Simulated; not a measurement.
# PrNi2Si2, PBE: a self-consistent calculation at fixed positions

Program: an electronic-structure code (development build), plane waves with its own PAW datasets. The cell is a known structure type with other elements put in, then strained and with its atoms displaced. It was generated, and needn't be a real material.

## Input

Lengths are in Å, energies in eV and positions fractional. Keys for the starting density, mixing and convergence are left out.

```yaml
crystal:
  lattice:
    - [0.01915, 3.93184, 0.091782]
    - [4.06473, 0.01915, 0.014661]
    - [2.022706, 1.855082, -5.130716]
  atoms:
    - { symbol: Pr, position: [0.999814, 0.008115, 0.997115] }
    - { symbol: Ni, position: [0.745684, 0.274053, 0.478993] }
    - { symbol: Ni, position: [0.254046, 0.743174, 0.502482] }
    - { symbol: Si, position: [0.387781, 0.39638, 0.237164] }
    - { symbol: Si, position: [0.632014, 0.627569, 0.757409] }
kpoints:
  mp_grid: { grid: [5, 5, 4], shift: [0.5, 0.5, 0.0] }
magnetization:
  spin_polarized: false
scf:
  occupations: { method: fermi_dirac }
  lower_state_search: "off"
hamiltonian:
  pseudopotentials: { kind: paw }
  xc: pbe
basis:
  ecutwfc: 420
```

## Result

- Free energy: -19888.8177 eV per cell, -3977.7635 eV per atom (its zero depends on the PAW datasets)
- Energy extrapolated to zero smearing: -19888.5819 eV per cell
- Valence electrons: 57
- k-points at the start of the run: 51
- Spin: not polarised

Electrons near each atom are the smooth valence density's integral over a sphere (radii in Å: Pr 1.40, Ni 1.38, Si 1.40). The spheres may overlap, only waves up to 11 Å⁻¹ are summed, and the values aren't ionic charges.

| Atom | Electrons |
|---|---|
| Pr 1 | 10.43 |
| Ni 2 | 17.75 |
| Ni 3 | 17.73 |
| Si 4 | 3.63 |
| Si 5 | 3.52 |

Long-wave Fourier components of the smooth valence density, as its integral over the cell times exp(-iG·r), in electrons:

| h k l | d, Å | Re | Im |
|---|---|---|---|
| 0 0 1 | 5.180 | -22.5 | -1.71 |
| 0 1 0 | 3.793 | 1.75 | -0.01 |
| 0 1 1 | 3.775 | 5.49 | -0.08 |
| 1 0 0 | 3.731 | 3.94 | 0.18 |
| 1 0 1 | 3.618 | 7.54 | 0.43 |
| 1 1 1 | 2.838 | -19.7 | -0.53 |
| 1 -1 0 | 2.812 | -19.4 | -1.17 |
| 1 0 -1 | 2.655 | 4.26 | -0.08 |
| 0 1 -1 | 2.641 | 9.67 | -0.88 |
| 0 1 2 | 2.623 | 6.64 | -0.02 |
| 0 0 2 | 2.590 | 27.7 | 3.02 |
| 1 0 2 | 2.536 | 0.57 | -0.38 |
| 1 1 0 | 2.530 | 28.9 | -1.52 |
| 1 -1 -1 | 2.501 | 28.6 | 0.06 |

This state isn't known to be the ground state.
